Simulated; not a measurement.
# Mg2Tl4, r2SCAN: a self-consistent calculation at fixed positions

Program: an electronic-structure code (development build), plane waves with its own PAW datasets. The cell is a known structure type with other elements put in, at an estimated volume. It was generated, and needn't be a real material.

## Input

Lengths are in Å, energies in eV and positions fractional. Keys for the starting density, mixing and convergence are left out.

```yaml
crystal:
  lattice:
    - [6.021022, 0.0, 0.0]
    - [-3.010511, 5.214361, 0.0]
    - [0.0, 0.0, 7.865387]
  atoms:
    - { symbol: Mg, position: [0.3333, 0.6667, 0.25] }
    - { symbol: Mg, position: [0.6666, 0.3333, 0.75] }
    - { symbol: Tl, position: [0.0, 0.0, 0.0] }
    - { symbol: Tl, position: [0.0, 0.0, 0.5] }
    - { symbol: Tl, position: [0.6667, 0.3333, 0.25] }
    - { symbol: Tl, position: [0.3334, 0.6667, 0.75] }
kpoints:
  mp_grid: { grid: [4, 4, 3], shift: [0.0, 0.0, 0.5] }
magnetization:
  spin_polarized: false
scf:
  occupations: { method: methfessel_paxton, width: 0.0624 }
  lower_state_search: "off"
hamiltonian:
  pseudopotentials: { kind: paw }
  xc: r2scan
basis:
  ecutwfc: 500
```

## Result

- Free energy: -49684.7924 eV per cell, -8280.7987 eV per atom (its zero depends on the PAW datasets)
- Energy extrapolated to zero smearing: -49684.7927 eV per cell
- Valence electrons: 72
- k-points at the start of the run: 14
- Spin: not polarised

Electrons near each atom are the smooth valence density's integral over a sphere (radii in Å: Mg 1.40, Tl 1.40). The spheres may overlap, only waves up to 11 Å⁻¹ are summed, and the values aren't ionic charges.

| Atom | Electrons |
|---|---|
| Mg 1 | 8.61 |
| Mg 2 | 8.61 |
| Tl 3 | 11.14 |
| Tl 4 | 11.14 |
| Tl 5 | 11.17 |
| Tl 6 | 11.17 |

Long-wave Fourier components of the smooth valence density, as its integral over the cell times exp(-iG·r), in electrons:

| h k l | d, Å | Re | Im |
|---|---|---|---|
| 0 1 0 | 5.214 | 1.74 | 0.00 |
| 1 0 0 | 5.214 | 1.72 | 0.00 |
| 1 -1 0 | 5.214 | 1.72 | 0.00 |
| 0 1 1 | 4.346 | -2.22 | 0.00 |
| 0 1 -1 | 4.346 | 2.22 | 0.00 |
| 1 0 1 | 4.346 | 2.22 | -0.01 |
| 1 0 -1 | 4.346 | -2.22 | 0.01 |
| 1 -1 1 | 4.346 | -2.22 | 0.01 |
| 1 -1 -1 | 4.346 | 2.22 | -0.01 |
| 0 0 2 | 3.933 | -15.7 | 0.00 |
| 0 1 2 | 3.140 | 28.8 | 0.00 |
| 0 1 -2 | 3.140 | 28.8 | 0.00 |
| 1 0 2 | 3.140 | 28.8 | 0.00 |
| 1 0 -2 | 3.140 | 28.8 | 0.00 |

This state isn't known to be the ground state.
